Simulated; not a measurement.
# F8H2K4, r2SCAN: a self-consistent calculation at fixed positions

Program: an electronic-structure code (development build), plane waves with its own PAW datasets. The cell is a known structure type with other elements put in, at an estimated volume, with no exact symmetry. It was generated, and needn't be a real material.

## Input

Lengths are in Å, energies in eV and positions fractional. Keys for the starting density, mixing and convergence are left out.

```yaml
crystal:
  lattice:
    - [0.00893584, 5.99195159, -0.05745045]
    - [6.13364416, -2.98690782, -0.03366082]
    - [3.34740166, 0.06880831, -6.99366682]
  atoms:
    - { symbol: F, position: [0.29477, 0.64619, 0.619282] }
    - { symbol: F, position: [0.649932, 0.355726, 0.35937] }
    - { symbol: H, position: [0.171655, 0.339447, 0.770157] }
    - { symbol: H, position: [0.822193, 0.620521, 0.216346] }
    - { symbol: F, position: [0.114159, 0.16555, 0.639829] }
    - { symbol: F, position: [0.901814, 0.814741, 0.370253] }
    - { symbol: F, position: [0.407416, 0.30932, 0.901326] }
    - { symbol: F, position: [0.127665, 0.750757, 0.049468] }
    - { symbol: F, position: [0.654851, 0.691257, 0.114157] }
    - { symbol: F, position: [0.889006, 0.239595, 0.977919] }
    - { symbol: K, position: [0.805818, 0.680599, 0.726157] }
    - { symbol: K, position: [0.162121, 0.303147, 0.261316] }
    - { symbol: K, position: [0.544462, 0.020077, 0.783317] }
    - { symbol: K, position: [0.461426, 0.972897, 0.250238] }
kpoints:
  mp_grid: { grid: [4, 3, 3], shift: [0.5, 0.5, 0.5] }
magnetization:
  spin_polarized: false
scf:
  occupations: { method: fermi_dirac }
  lower_state_search: "off"
hamiltonian:
  pseudopotentials: { kind: paw }
  xc: r2scan
basis:
  ecutwfc: 500
```

## Result

- Free energy: -12680.5809 eV per cell, -905.7558 eV per atom (its zero depends on the PAW datasets)
- Energy extrapolated to zero smearing: -12680.2845 eV per cell
- Valence electrons: 94
- k-points at the start of the run: 18
- Spin: not polarised

Electrons near each atom are the smooth valence density's integral over a sphere (radii in Å: F 0.96, H 0.66, K 1.40). The spheres may overlap, only waves up to 11 Å⁻¹ are summed, and the values aren't ionic charges.

| Atom | Electrons |
|---|---|
| F 1 | 6.58 |
| F 2 | 6.59 |
| H 3 | 0.27 |
| H 4 | 0.38 |
| F 5 | 6.59 |
| F 6 | 6.57 |
| F 7 | 6.59 |
| F 8 | 6.57 |
| F 9 | 6.59 |
| F 10 | 6.56 |
| K 11 | 7.84 |
| K 12 | 7.81 |
| K 13 | 7.80 |
| K 14 | 7.81 |

Long-wave Fourier components of the smooth valence density, as its integral over the cell times exp(-iG·r), in electrons:

| h k l | d, Å | Re | Im |
|---|---|---|---|
| 0 0 1 | 6.958 | 5.76 | -2.21 |
| 0 1 1 | 5.717 | 1.99 | -1.75 |
| 0 1 0 | 5.510 | 1.46 | 0.36 |
| 1 -1 0 | 5.276 | 5.37 | -3.05 |
| 1 0 0 | 5.251 | -1.77 | 0.61 |
| 1 0 1 | 4.740 | 0.70 | 1.29 |
| 1 -1 -1 | 4.663 | -1.30 | 0.46 |
| 1 -1 1 | 3.858 | -8.94 | 0.54 |
| 1 0 -1 | 3.798 | -6.44 | 2.72 |
| 0 1 2 | 3.792 | 10.6 | 2.68 |
| 0 1 -1 | 3.613 | -2.19 | -2.73 |
| 0 0 2 | 3.479 | -11.7 | -0.71 |
| 1 1 1 | 3.376 | -4.58 | -0.36 |
| 1 -2 -1 | 3.361 | -8.45 | -2.98 |

This state isn't known to be the ground state.
